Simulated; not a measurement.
# ScF, r2SCAN: a self-consistent calculation at fixed positions

Program: an electronic-structure code (development build), plane waves with its own PAW datasets. The cell is a known structure type with other elements put in, at an estimated volume. It was generated, and needn't be a real material.

## Input

Lengths are in Å, energies in eV and positions fractional. Keys for the starting density, mixing and convergence are left out.

```yaml
crystal:
  lattice:
    - [0.0, 2.32491, 2.32491]
    - [2.32491, 0.0, 2.32491]
    - [2.32491, 2.32491, 0.0]
  atoms:
    - { symbol: Sc, position: [0.5, 0.5, 0.5] }
    - { symbol: F, position: [0.0, 0.0, 0.0] }
kpoints:
  mp_grid: { grid: [7, 7, 7], shift: [0.0, 0.0, 0.0] }
magnetization:
  spin_polarized: false
scf:
  occupations: { method: gaussian, width: 0.0371 }
  lower_state_search: "off"
hamiltonian:
  pseudopotentials: { kind: paw }
  xc: r2scan
basis:
  ecutwfc: 500
```

## Result

- Free energy: -2951.3304 eV per cell, -1475.6652 eV per atom (its zero depends on the PAW datasets)
- Energy extrapolated to zero smearing: -2951.3301 eV per cell
- Valence electrons: 18
- k-points at the start of the run: 20
- Spin: not polarised

Electrons near each atom are the smooth valence density's integral over a sphere (radii in Å: Sc 1.40, F 0.96). The spheres may overlap, only waves up to 11 Å⁻¹ are summed, and the values aren't ionic charges.

| Atom | Electrons |
|---|---|
| Sc 1 | 9.75 |
| F 2 | 6.78 |

Long-wave Fourier components of the smooth valence density, as its integral over the cell times exp(-iG·r), in electrons:

| h k l | d, Å | Re | Im |
|---|---|---|---|
| 0 0 1 | 2.685 | -0.72 | 0.00 |
| 0 1 0 | 2.685 | -0.72 | 0.00 |
| 1 0 0 | 2.685 | -0.72 | 0.00 |
| 1 1 1 | 2.685 | -0.72 | 0.00 |
| 0 1 1 | 2.325 | 9.53 | 0.00 |
| 1 0 1 | 2.325 | 9.53 | 0.00 |
| 1 1 0 | 2.325 | 9.53 | 0.00 |
| 0 1 -1 | 1.644 | 6.09 | 0.00 |
| 1 0 -1 | 1.644 | 6.09 | 0.00 |
| 1 1 2 | 1.644 | 6.09 | 0.00 |
| 1 2 1 | 1.644 | 6.09 | 0.00 |
| 1 -1 0 | 1.644 | 6.09 | 0.00 |
| 2 1 1 | 1.644 | 6.09 | 0.00 |
| 0 1 2 | 1.402 | 0.38 | 0.00 |

This state isn't known to be the ground state.
